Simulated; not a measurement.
# Rb2Cl6Mn, a composed functional: a self-consistent calculation at fixed positions

Program: an electronic-structure code (development build), plane waves with its own PAW datasets. The cell is strained, with displaced atoms. It was generated, and needn't be a real material.

## Input

Lengths are in Å, energies in eV and positions fractional. Keys for the starting density, mixing and convergence are left out.

```yaml
crystal:
  lattice:
    - [0.034738, 4.901466, 4.889899]
    - [4.822891, 0.081364, 4.843273]
    - [4.892783, 4.924732, 0.011472]
  atoms:
    - { symbol: Rb, position: [0.20637, 0.236007, 0.282437] }
    - { symbol: Rb, position: [0.71651, 0.728705, 0.767748] }
    - { symbol: Cl, position: [0.780338, 0.196748, 0.232229] }
    - { symbol: Cl, position: [0.221594, 0.788771, 0.27534] }
    - { symbol: Cl, position: [0.239296, 0.730162, 0.789447] }
    - { symbol: Cl, position: [0.751211, 0.232651, 0.763171] }
    - { symbol: Cl, position: [0.244839, 0.23686, 0.709365] }
    - { symbol: Cl, position: [0.743682, 0.807828, 0.185009] }
    - { symbol: Mn, position: [0.994453, 0.010872, 0.987456] }
kpoints:
  mp_grid: { grid: [3, 3, 3], shift: [0.0, 0.5, 0.5] }
magnetization:
  spin_polarized: false
scf:
  occupations: { method: methfessel_paxton, width: 0.2549 }
  lower_state_search: "off"
hamiltonian:
  pseudopotentials: { kind: paw }
  xc: { exchange: { pbe: 0.48, rpbe: 0.52 }, correlation: pbesol }
basis:
  ecutwfc: 420
```

## Result

- Free energy: -16977.6879 eV per cell, -1886.4098 eV per atom (its zero depends on the PAW datasets)
- Energy extrapolated to zero smearing: -16977.6440 eV per cell
- Valence electrons: 75
- k-points at the start of the run: 14
- Spin: not polarised

Electrons near each atom are the smooth valence density's integral over a sphere (radii in Å: Rb 1.40, Cl 1.28, Mn 1.40). The spheres may overlap, only waves up to 11 Å⁻¹ are summed, and the values aren't ionic charges.

| Atom | Electrons |
|---|---|
| Rb 1 | 7.48 |
| Rb 2 | 7.46 |
| Cl 3 | 6.29 |
| Cl 4 | 6.18 |
| Cl 5 | 6.20 |
| Cl 6 | 6.23 |
| Cl 7 | 6.20 |
| Cl 8 | 6.25 |
| Mn 9 | 14.83 |

Long-wave Fourier components of the smooth valence density, as the integral over the cell of the density times exp(-iG·r), in electrons:

| h k l | d, Å | Re | Im |
|---|---|---|---|
| 1 1 1 | 5.658 | 15.6 | 1.42 |
| 0 0 1 | 5.641 | 14.9 | 1.35 |
| 1 0 0 | 5.604 | 16.1 | 0.45 |
| 0 1 0 | 5.533 | 18.4 | -1.07 |
| 1 0 1 | 4.871 | 9.71 | 3.24 |
| 1 1 0 | 4.861 | 11.6 | -1.77 |
| 0 1 1 | 4.840 | 10.6 | -0.88 |
| 1 1 2 | 3.471 | 11.8 | 7.79 |
| 2 1 1 | 3.462 | 11.8 | 3.38 |
| 1 0 -1 | 3.442 | 12.2 | 7.38 |
| 0 1 -1 | 3.420 | 12.8 | 6.51 |
| 1 2 1 | 3.417 | 12.8 | -1.94 |
| 1 -1 0 | 3.397 | 12.8 | 4.89 |
| 2 1 2 | 2.961 | 11.9 | 1.72 |

This state isn't known to be the ground state. Spin polarisation was switched off, and a magnetic state may lie much lower.
